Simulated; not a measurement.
# PuB2, a composed functional: a self-consistent calculation at fixed positions

Program: an electronic-structure code (development build), plane waves with its own PAW datasets. The cell matches entry 1510812 of the Crystallography Open Database, at 1.049 times its volume per atom.

## Input

Lengths are in Å, energies in eV and positions fractional. Keys for the starting density, mixing and convergence are left out.

```yaml
crystal:
  lattice:
    - [3.23722308, 0.0, 0.0]
    - [-1.61861154, 2.80351728, 0.0]
    - [0.0, 0.0, 4.01233999]
  atoms:
    - { symbol: Pu, position: [0.0, 0.0, 0.0] }
    - { symbol: B, position: [0.3333, 0.6667, 0.5] }
    - { symbol: B, position: [0.6666, 0.3333, 0.5] }
kpoints:
  mp_grid: { grid: [6, 6, 5], shift: [0.0, 0.0, 0.0] }
magnetization:
  spin_polarized: false
scf:
  occupations: { method: tetrahedron }
  lower_state_search: "off"
hamiltonian:
  pseudopotentials: { kind: paw }
  xc:
    exchange: { pbe: { weight: 1.0, kappa: 0.532, mu: 0.2179 } }
    correlation: pbe
basis:
  ecutwfc: 420
```

## Result

- Free energy: -15359.6946 eV per cell, -5119.8982 eV per atom (its zero depends on the PAW datasets)
- Valence electrons: 22
- k-points at the start of the run: 39
- Spin: not polarised

Electrons near each atom are the smooth valence density's integral over a sphere (radii in Å: Pu 1.40, B 1.15). The spheres may overlap, only waves up to 11 Å⁻¹ are summed, and the values aren't ionic charges.

| Atom | Electrons |
|---|---|
| Pu 1 | 13.42 |
| B 2 | 3.01 |
| B 3 | 3.01 |

Long-wave Fourier components of the smooth valence density, as the integral over the cell of the density times exp(-iG·r), in electrons:

| h k l | d, Å | Re | Im |
|---|---|---|---|
| 0 0 1 | 4.012 | 6.20 | 0.00 |
| 1 0 0 | 2.804 | 5.36 | 0.00 |
| 1 -1 0 | 2.804 | 5.36 | 0.00 |
| 0 1 0 | 2.804 | 5.37 | 0.00 |
| 1 0 1 | 2.298 | 5.42 | 0.00 |
| 1 0 -1 | 2.298 | 5.42 | 0.00 |
| 1 -1 1 | 2.298 | 5.42 | 0.00 |
| 1 -1 -1 | 2.298 | 5.42 | 0.00 |
| 0 1 1 | 2.298 | 5.42 | 0.00 |
| 0 1 -1 | 2.298 | 5.42 | 0.00 |
| 0 0 2 | 2.006 | 4.39 | 0.00 |
| 1 0 2 | 1.631 | 1.54 | 0.00 |
| 1 0 -2 | 1.631 | 1.54 | 0.00 |
| 1 -1 2 | 1.631 | 1.54 | 0.00 |

This state isn't known to be the ground state.
